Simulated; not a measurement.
# Yb3PdGa3Ge2, PBE: a self-consistent calculation at fixed positions

Program: an electronic-structure code (development build), plane waves with its own PAW datasets. The cell is a known structure type with other elements put in, then strained and with its atoms displaced. It was generated, and needn't be a real material.

## Input

Lengths are in Å, energies in eV and positions fractional. Keys for the starting density, mixing and convergence are left out.

```yaml
crystal:
  lattice:
    - [6.979039, -0.012689, -0.025178]
    - [-3.500508, 6.018688, 0.012769]
    - [-0.015217, 0.000125, 4.228916]
  atoms:
    - { symbol: Yb, position: [0.424664, 0.003301, 0.499899] }
    - { symbol: Yb, position: [0.578631, 0.575566, 0.497652] }
    - { symbol: Yb, position: [0.002859, 0.425371, 0.500342] }
    - { symbol: Pd, position: [0.991779, 0.000103, 0.506104] }
    - { symbol: Ga, position: [0.756352, 0.000187, 0.004976] }
    - { symbol: Ga, position: [0.246757, 0.246321, 0.002793] }
    - { symbol: Ga, position: [0.001197, 0.746531, 0.00798] }
    - { symbol: Ge, position: [0.336103, 0.673517, 0.004986] }
    - { symbol: Ge, position: [0.669528, 0.344449, 0.990158] }
kpoints:
  mp_grid: { grid: [3, 3, 4], shift: [0.0, 0.0, 0.5] }
magnetization:
  spin_polarized: false
scf:
  occupations: { method: fermi_dirac }
  lower_state_search: "off"
hamiltonian:
  pseudopotentials: { kind: paw }
  xc: pbe
basis:
  ecutwfc: 420
```

## Result

- Free energy: -68303.2621 eV per cell, -7589.2513 eV per atom (its zero depends on the PAW datasets)
- Energy extrapolated to zero smearing: -68303.1005 eV per cell
- Valence electrons: 157
- k-points at the start of the run: 18
- Spin: not polarised

Electrons near each atom are the smooth valence density's integral over a sphere (radii in Å: Yb 1.40, Pd 1.40, Ga 1.40, Ge 1.40). The spheres may overlap, only waves up to 11 Å⁻¹ are summed, and the values aren't ionic charges.

| Atom | Electrons |
|---|---|
| Yb 1 | 22.08 |
| Yb 2 | 22.10 |
| Yb 3 | 22.09 |
| Pd 4 | 17.34 |
| Ga 5 | 12.02 |
| Ga 6 | 12.01 |
| Ga 7 | 12.06 |
| Ge 8 | 13.15 |
| Ge 9 | 13.15 |

Long-wave Fourier components of the smooth valence density, as its integral over the cell times exp(-iG·r), in electrons:

| h k l | d, Å | Re | Im |
|---|---|---|---|
| 1 -1 0 | 6.045 | -0.82 | -0.22 |
| 1 0 0 | 6.026 | -0.65 | 0.97 |
| 0 1 0 | 6.012 | -1.84 | 0.37 |
| 0 0 1 | 4.229 | -18.0 | -0.41 |
| 2 -1 0 | 3.489 | 3.04 | 15.0 |
| 1 -2 0 | 3.481 | 3.55 | -8.29 |
| 1 -1 -1 | 3.475 | -0.32 | -0.55 |
| 1 0 -1 | 3.472 | 1.29 | -0.71 |
| 1 1 0 | 3.470 | 2.50 | -11.9 |
| 0 1 1 | 3.459 | 1.34 | 1.06 |
| 0 1 -1 | 3.459 | -1.24 | 0.70 |
| 1 -1 1 | 3.455 | 0.94 | -0.71 |
| 1 0 1 | 3.451 | 0.04 | -0.46 |
| 2 -2 0 | 3.023 | 27.2 | 1.12 |

This state isn't known to be the ground state.
